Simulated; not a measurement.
# PdBi, PBE: a self-consistent calculation at fixed positions

Program: an electronic-structure code (development build), plane waves with its own PAW datasets. The cell is a crystal's, with a point defect. It was generated, and needn't be a real material.

## Input

Lengths are in Å, energies in eV and positions fractional. Keys for the starting density, mixing and convergence are left out.

```yaml
crystal:
  lattice:
    - [0.047533, 3.410784, 3.409691]
    - [3.516517, 0.000407, 3.456817]
    - [3.561623, 3.503015, -0.044699]
  atoms:
    - { symbol: Pd, position: [0.332635, 0.23804, 0.236908] }
    - { symbol: Bi, position: [0.486441, 0.502404, 0.416799] }
kpoints:
  mp_grid: { grid: [5, 5, 5], shift: [0.0, 0.5, 0.0] }
magnetization:
  spin_polarized: false
scf:
  occupations: { method: fermi_dirac }
  lower_state_search: "off"
hamiltonian:
  pseudopotentials: { kind: paw }
  xc: pbe
basis:
  ecutwfc: 420
```

## Result

- Free energy: -19367.7330 eV per cell, -9683.8665 eV per atom (its zero depends on the PAW datasets)
- Energy extrapolated to zero smearing: -19367.6950 eV per cell
- Valence electrons: 33
- k-points at the start of the run: 63
- Spin: not polarised

Electrons near each atom are the smooth valence density's integral over a sphere (radii in Å: Pd 1.40, Bi 1.40). The spheres may overlap, only waves up to 11 Å⁻¹ are summed, and the values aren't ionic charges.

| Atom | Electrons |
|---|---|
| Pd 1 | 17.15 |
| Bi 2 | 12.77 |

Long-wave Fourier components of the smooth valence density, as its integral over the cell times exp(-iG·r), in electrons:

| h k l | d, Å | Re | Im |
|---|---|---|---|
| 0 0 1 | 4.083 | -7.71 | -19.1 |
| 0 1 0 | 4.014 | -9.03 | -13.8 |
| 1 1 1 | 4.013 | -3.30 | 7.47 |
| 1 0 0 | 3.941 | -16.8 | -12.8 |
| 0 1 1 | 3.514 | -4.87 | 2.45 |
| 1 0 1 | 3.455 | -4.25 | 10.6 |
| 1 1 0 | 3.455 | -2.62 | 6.17 |
| 1 1 2 | 2.497 | 12.2 | 2.84 |
| 0 1 -1 | 2.476 | 15.1 | -3.27 |
| 1 2 1 | 2.465 | 14.4 | 0.52 |
| 1 0 -1 | 2.462 | 13.7 | -8.12 |
| 1 -1 0 | 2.432 | 14.0 | -4.73 |
| 2 1 1 | 2.411 | 10.7 | -3.59 |
| 0 1 2 | 2.133 | -4.43 | 3.67 |

This state isn't known to be the ground state.
